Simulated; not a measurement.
# BiO6FeSr2, r2SCAN: a self-consistent calculation at fixed positions

Program: an electronic-structure code (development build), plane waves with its own PAW datasets. The cell is a known structure type with other elements put in, at an estimated volume. It was generated, and needn't be a real material.

## Input

Lengths are in Å, energies in eV and positions fractional. Keys for the starting density, mixing and convergence are left out.

```yaml
crystal:
  lattice:
    - [0.0, 5.811094, 0.0]
    - [5.811094, 0.0, 0.0]
    - [2.905547, 2.905547, -4.132481]
  atoms:
    - { symbol: Bi, position: [0.0, 0.0, 0.0] }
    - { symbol: O, position: [0.2466, 0.2466, 0.0] }
    - { symbol: O, position: [0.2466, 0.7534, 0.0] }
    - { symbol: O, position: [0.7534, 0.7534, 0.0] }
    - { symbol: O, position: [0.7534, 0.2466, 0.0] }
    - { symbol: Fe, position: [0.5, 0.5, 0.0] }
    - { symbol: O, position: [0.2471, 0.2471, 0.5058] }
    - { symbol: O, position: [0.7529, 0.7529, 0.4942] }
    - { symbol: Sr, position: [0.75, 0.25, 0.5] }
    - { symbol: Sr, position: [0.25, 0.75, 0.5] }
kpoints:
  mp_grid: { grid: [4, 4, 4], shift: [0.0, 0.0, 0.0] }
magnetization:
  spin_polarized: false
scf:
  occupations: { method: fermi_dirac, width: 0.0536 }
  lower_state_search: "off"
hamiltonian:
  pseudopotentials: { kind: paw }
  xc: r2scan
basis:
  ecutwfc: 500
```

## Result

- Free energy: -27420.5892 eV per cell, -2742.0589 eV per atom (its zero depends on the PAW datasets)
- Energy extrapolated to zero smearing: -27420.5429 eV per cell
- Valence electrons: 87
- k-points at the start of the run: 13
- Spin: not polarised

Electrons near each atom are the smooth valence density's integral over a sphere (radii in Å: Bi 1.40, O 0.95, Fe 1.40, Sr 1.40). The spheres may overlap, only waves up to 11 Å⁻¹ are summed, and the values aren't ionic charges.

| Atom | Electrons |
|---|---|
| Bi 1 | 13.46 |
| O 2 | 5.70 |
| O 3 | 5.70 |
| O 4 | 5.70 |
| O 5 | 5.70 |
| Fe 6 | 15.54 |
| O 7 | 5.69 |
| O 8 | 5.69 |
| Sr 9 | 7.94 |
| Sr 10 | 7.94 |

Long-wave Fourier components of the smooth valence density, as its integral over the cell times exp(-iG·r), in electrons:

| h k l | d, Å | Re | Im |
|---|---|---|---|
| 0 1 0 | 4.754 | -1.91 | 0.00 |
| 1 0 0 | 4.754 | -1.91 | 0.00 |
| 0 1 1 | 4.754 | -1.91 | 0.00 |
| 1 0 1 | 4.754 | -1.91 | 0.00 |
| 0 0 1 | 4.133 | 21.1 | 0.00 |
| 1 1 1 | 4.109 | 21.0 | 0.00 |
| 1 -1 0 | 4.109 | 21.0 | 0.00 |
| 1 1 0 | 2.914 | 18.5 | 0.00 |
| 1 1 2 | 2.914 | 18.5 | 0.00 |
| 1 -1 1 | 2.914 | 18.5 | 0.00 |
| 1 -1 -1 | 2.914 | 18.5 | 0.00 |
| 0 2 1 | 2.905 | 18.5 | 0.00 |
| 2 0 1 | 2.905 | 18.5 | 0.00 |
| 0 1 2 | 2.489 | -3.85 | 0.00 |

This state isn't known to be the ground state.
